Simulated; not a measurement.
# Sm4Te4, r2SCAN: a self-consistent calculation at fixed positions

Program: an electronic-structure code (development build), plane waves with its own PAW datasets. The cell is strained, with displaced atoms. It was generated, and needn't be a real material.

## Input

Lengths are in Å, energies in eV and positions fractional. Keys for the starting density, mixing and convergence are left out.

```yaml
crystal:
  lattice:
    - [-3.184094, -0.01598, 3.361741]
    - [3.173708, -6.780552, 3.383316]
    - [3.225437, 6.800321, 3.371124]
  atoms:
    - { symbol: Sm, position: [0.98585, 0.009382, 0.981383], spin: 5.0 }
    - { symbol: Sm, position: [0.989549, 0.453273, 0.482355], spin: 5.0 }
    - { symbol: Sm, position: [0.517358, 0.949398, 0.472432], spin: 5.0 }
    - { symbol: Sm, position: [0.527814, 0.495789, 0.976364], spin: 5.0 }
    - { symbol: Te, position: [0.964645, 0.249949, 0.741641], spin: 0.0 }
    - { symbol: Te, position: [0.993875, 0.718963, 0.24501], spin: 0.0 }
    - { symbol: Te, position: [0.504409, 0.238451, 0.222278], spin: 0.0 }
    - { symbol: Te, position: [0.567737, 0.746934, 0.716141], spin: 0.0 }
kpoints:
  mp_grid: { grid: [4, 3, 3], shift: [0.0, 0.5, 0.5] }
magnetization:
  spin_polarized: true
scf:
  occupations: { method: fermi_dirac }
hamiltonian:
  pseudopotentials: { kind: paw }
  xc: r2scan
basis:
  ecutwfc: 500
```

## Result

- Free energy: -61026.7629 eV per cell, -7628.3454 eV per atom (its zero depends on the PAW datasets)
- Energy extrapolated to zero smearing: -61026.6513 eV per cell
- Valence electrons: 128
- k-points at the start of the run: 19
- Spin: collinear
- Total spin moment of the cell: about 23.9 μB

Electrons near each atom are the smooth valence density's integral over a sphere (radii in Å: Sm 1.40, Te 1.40). The spheres may overlap, only waves up to 11 Å⁻¹ are summed, and the values aren't ionic charges. The spin moments are the program's own, from other spheres that don't overlap.

| Atom | Electrons | Spin moment, μB |
|---|---|---|
| Sm 1 | 13.72 | 5.80 |
| Sm 2 | 13.73 | 5.79 |
| Sm 3 | 13.74 | 5.78 |
| Sm 4 | 13.73 | 5.77 |
| Te 5 | 14.27 | -0.06 |
| Te 6 | 14.26 | -0.07 |
| Te 7 | 14.26 | -0.07 |
| Te 8 | 14.26 | -0.06 |

Long-wave Fourier components of the smooth valence density, as the integral over the cell of the density times exp(-iG·r), in electrons:

| h k l | d, Å | Re | Im |
|---|---|---|---|
| 0 0 1 | 7.684 | -0.82 | -0.38 |
| 0 1 0 | 7.652 | -2.19 | -1.11 |
| 0 1 -1 | 6.790 | -0.33 | -6.03 |
| 0 1 1 | 4.645 | 0.99 | -4.83 |
| 1 0 0 | 4.623 | 0.99 | 14.1 |
| 0 1 -2 | 4.077 | 1.29 | -0.80 |
| 0 2 -1 | 4.062 | 8.53 | -13.1 |
| 1 1 0 | 4.045 | -4.52 | -6.57 |
| 1 0 1 | 4.035 | -6.68 | 1.04 |
| 1 0 -1 | 3.892 | 6.56 | -1.25 |
| 1 -1 0 | 3.875 | 0.37 | 5.12 |
| 0 0 2 | 3.842 | -2.86 | 1.05 |
| 1 1 -1 | 3.834 | -1.20 | 2.84 |
| 0 2 0 | 3.826 | -5.94 | 5.14 |

This state isn't known to be the ground state. An open f shell has many self-consistent states, and a run often ends in a higher one.
